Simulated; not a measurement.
# ZrF4Ag2Cs2, r2SCAN0: a self-consistent calculation at fixed positions

Program: an electronic-structure code (development build), plane waves with its own PAW datasets. The cell is a known structure type with other elements put in, at an estimated volume. It was generated, and needn't be a real material.

## Input

Lengths are in Å, energies in eV and positions fractional. Keys for the starting density, mixing and convergence are left out.

```yaml
crystal:
  lattice:
    - [5.723612, 0.0, 0.0]
    - [2.861806, -6.668167, 0.0]
    - [0.0, 0.0, -5.732407]
  atoms:
    - { symbol: Zr, position: [0.0, 0.0, 0.0] }
    - { symbol: F, position: [0.13618, 0.21242, 0.24098] }
    - { symbol: F, position: [0.86382, 0.78758, 0.24098] }
    - { symbol: F, position: [0.3486, 0.78758, 0.75902] }
    - { symbol: F, position: [0.6514, 0.21242, 0.75902] }
    - { symbol: Ag, position: [0.0, 0.0, 0.5] }
    - { symbol: Ag, position: [0.5, 0.0, 0.0] }
    - { symbol: Cs, position: [0.5, 0.5, 0.2603] }
    - { symbol: Cs, position: [0.0, 0.5, 0.7397] }
kpoints:
  mp_grid: { grid: [2, 2, 2], shift: [0, 0, 0] }
magnetization:
  spin_polarized: false
scf:
  occupations: { method: fermi_dirac }
hamiltonian:
  pseudopotentials: { kind: paw }
  xc: r2scan0
basis:
  ecutwfc: 500
```

## Result

The hybrid ran on the mesh above. Its free energy and density were then corrected to a 4×3×3 mesh, by adding the change that an r2SCAN run showed between the two meshes.

- Free energy: -34011.2801 eV per cell, -3779.0311 eV per atom (its zero depends on the PAW datasets)
- Valence electrons: 96
- k-points at the start of the run: 6
- Spin: not polarised

Electrons near each atom are the smooth valence density's integral over a sphere (radii in Å: Zr 1.40, F 0.96, Ag 1.40, Cs 1.40). The spheres may overlap, only waves up to 11 Å⁻¹ are summed, and the values aren't ionic charges.

| Atom | Electrons |
|---|---|
| Zr 1 | 9.82 |
| F 2 | 6.70 |
| F 3 | 6.70 |
| F 4 | 6.70 |
| F 5 | 6.70 |
| Ag 6 | 18.03 |
| Ag 7 | 18.05 |
| Cs 8 | 6.67 |
| Cs 9 | 6.67 |

Long-wave Fourier components of the smooth valence density, as its integral over the cell times exp(-iG·r), in electrons:

| h k l | d, Å | Re | Im |
|---|---|---|---|
| 0 1 0 | 6.668 | 37.5 | 0.00 |
| 0 0 1 | 5.732 | 9.92 | 0.00 |
| 1 0 0 | 5.260 | 9.87 | 0.00 |
| 1 1 0 | 5.260 | 9.87 | 0.00 |
| 0 1 1 | 4.347 | 9.02 | 0.00 |
| 0 1 -1 | 4.347 | 9.02 | 0.00 |
| 1 0 1 | 3.876 | -22.2 | -6.40 |
| 1 0 -1 | 3.876 | -22.2 | 6.40 |
| 1 1 1 | 3.876 | -22.2 | 6.40 |
| 1 1 -1 | 3.876 | -22.2 | -6.40 |
| 1 2 0 | 3.511 | 6.54 | 0.00 |
| 1 -1 0 | 3.511 | 6.54 | 0.00 |
| 0 2 0 | 3.334 | 20.4 | 0.00 |
| 1 2 1 | 2.994 | -19.4 | 25.9 |

This state isn't known to be the ground state.
